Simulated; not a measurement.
# B4Ru2, a composed functional: a self-consistent calculation at fixed positions

Program: an electronic-structure code (development build), plane waves with its own PAW datasets. The cell matches entry 1510818 of the Crystallography Open Database, at 0.967 times its volume per atom.

## Input

Lengths are in Å, energies in eV and positions fractional. Keys for the starting density, mixing and convergence are left out.

```yaml
crystal:
  lattice:
    - [4.59359872, 0.0, 0.0]
    - [0.0, 2.83329609, 0.0]
    - [0.0, 0.0, 4.00023828]
  atoms:
    - { symbol: B, position: [0.059, 0.25, 0.639] }
    - { symbol: B, position: [0.441, 0.25, 0.639] }
    - { symbol: B, position: [0.559, 0.75, 0.361] }
    - { symbol: B, position: [0.941, 0.75, 0.361] }
    - { symbol: Ru, position: [0.25, 0.25, 0.1508] }
    - { symbol: Ru, position: [0.75, 0.75, 0.8492] }
kpoints:
  mp_grid: { grid: [4, 6, 5], shift: [0.5, 0.0, 0.5] }
magnetization:
  spin_polarized: false
scf:
  occupations: { method: fermi_dirac }
  lower_state_search: "off"
hamiltonian:
  pseudopotentials: { kind: paw }
  xc: { exchange: r2scan, correlation: pbesol }
basis:
  ecutwfc: 500
```

## Result

- Free energy: -12427.1076 eV per cell, -2071.1846 eV per atom (its zero depends on the PAW datasets)
- Energy extrapolated to zero smearing: -12427.0843 eV per cell
- Valence electrons: 44
- k-points at the start of the run: 24
- Spin: not polarised

Electrons near each atom are the smooth valence density's integral over a sphere (radii in Å: B 1.15, Ru 1.40). The spheres may overlap, only waves up to 11 Å⁻¹ are summed, and the values aren't ionic charges.

| Atom | Electrons |
|---|---|
| B 1 | 3.45 |
| B 2 | 3.45 |
| B 3 | 3.45 |
| B 4 | 3.45 |
| Ru 5 | 15.89 |
| Ru 6 | 15.89 |

Long-wave Fourier components of the smooth valence density, as its integral over the cell times exp(-iG·r), in electrons:

| h k l | d, Å | Re | Im |
|---|---|---|---|
| 0 0 1 | 4.000 | 8.86 | 0.00 |
| 1 0 1 | 3.017 | -14.2 | 0.00 |
| 1 0 -1 | 3.017 | 14.2 | 0.00 |
| 1 1 0 | 2.412 | -16.6 | 0.00 |
| 1 -1 0 | 2.412 | 16.6 | 0.00 |
| 0 1 1 | 2.312 | -9.15 | 0.00 |
| 0 1 -1 | 2.312 | 9.15 | 0.00 |
| 2 0 0 | 2.297 | -11.8 | 0.00 |
| 1 1 1 | 2.065 | -6.43 | 0.00 |
| 1 1 -1 | 2.065 | -6.43 | 0.00 |
| 1 -1 1 | 2.065 | 6.43 | 0.00 |
| 1 -1 -1 | 2.065 | 6.43 | 0.00 |
| 0 0 2 | 2.000 | -4.29 | 0.00 |
| 2 0 1 | 1.992 | -7.57 | 0.00 |

This state isn't known to be the ground state.
